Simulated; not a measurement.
# Tl3Lu, r2SCAN with spin-orbit coupling: a self-consistent calculation at fixed positions

Program: an electronic-structure code (development build), plane waves with its own PAW datasets. The cell matches entry 1538927 of the Crystallography Open Database, at 1.019 times its volume per atom.

## Input

Lengths are in Å, energies in eV and positions fractional. Keys for the starting density, mixing and convergence are left out.

```yaml
crystal:
  lattice:
    - [4.682526, 0.0, 0.0]
    - [0.0, 4.682526, 0.0]
    - [0.0, 0.0, 4.682526]
  atoms:
    - { symbol: Tl, position: [0.0, 0.5, 0.5] }
    - { symbol: Tl, position: [0.5, 0.0, 0.5] }
    - { symbol: Tl, position: [0.5, 0.5, 0.0] }
    - { symbol: Lu, position: [0.0, 0.0, 0.0] }
kpoints:
  mp_grid: { grid: [4, 4, 4], shift: [0.5, 0.5, 0.5] }
magnetization:
  noncollinear: true
  spin_orbit: true
scf:
  occupations: { method: gaussian, width: 0.2113 }
hamiltonian:
  pseudopotentials: { kind: paw_fr }
  xc: r2scan
basis:
  ecutwfc: 500
```

## Result

- Free energy: -48996.7121 eV per cell, -12249.1780 eV per atom (its zero depends on the PAW datasets)
- Energy extrapolated to zero smearing: -48996.6858 eV per cell
- Valence electrons: 64
- k-points at the start of the run: 4
- Spin: spinor wavefunctions, with every site's spin moment under 0.01 μB

Electrons near each atom are the smooth valence density's integral over a sphere (radii in Å: Tl 1.40, Lu 1.40). The spheres may overlap, only waves up to 11 Å⁻¹ are summed, and the values aren't ionic charges.

| Atom | Electrons |
|---|---|
| Tl 1 | 11.38 |
| Tl 2 | 11.38 |
| Tl 3 | 11.38 |
| Lu 4 | 22.72 |

Long-wave Fourier components of the smooth valence density, as its integral over the cell times exp(-iG·r), in electrons:

| h k l | d, Å | Re | Im |
|---|---|---|---|
| 0 0 1 | 4.683 | 11.0 | 0.00 |
| 0 1 0 | 4.683 | 11.0 | 0.00 |
| 1 0 0 | 4.683 | 11.0 | 0.00 |
| 0 1 1 | 3.311 | 10.3 | 0.00 |
| 0 1 -1 | 3.311 | 10.3 | 0.00 |
| 1 0 1 | 3.311 | 10.3 | 0.00 |
| 1 0 -1 | 3.311 | 10.3 | 0.00 |
| 1 1 0 | 3.311 | 10.3 | 0.00 |
| 1 -1 0 | 3.311 | 10.3 | 0.00 |
| 1 1 1 | 2.704 | 34.4 | 0.00 |
| 1 1 -1 | 2.704 | 34.4 | 0.00 |
| 1 -1 1 | 2.704 | 34.4 | 0.00 |
| 1 -1 -1 | 2.704 | 34.4 | 0.00 |
| 0 0 2 | 2.341 | 29.4 | 0.00 |

This state isn't known to be the ground state.
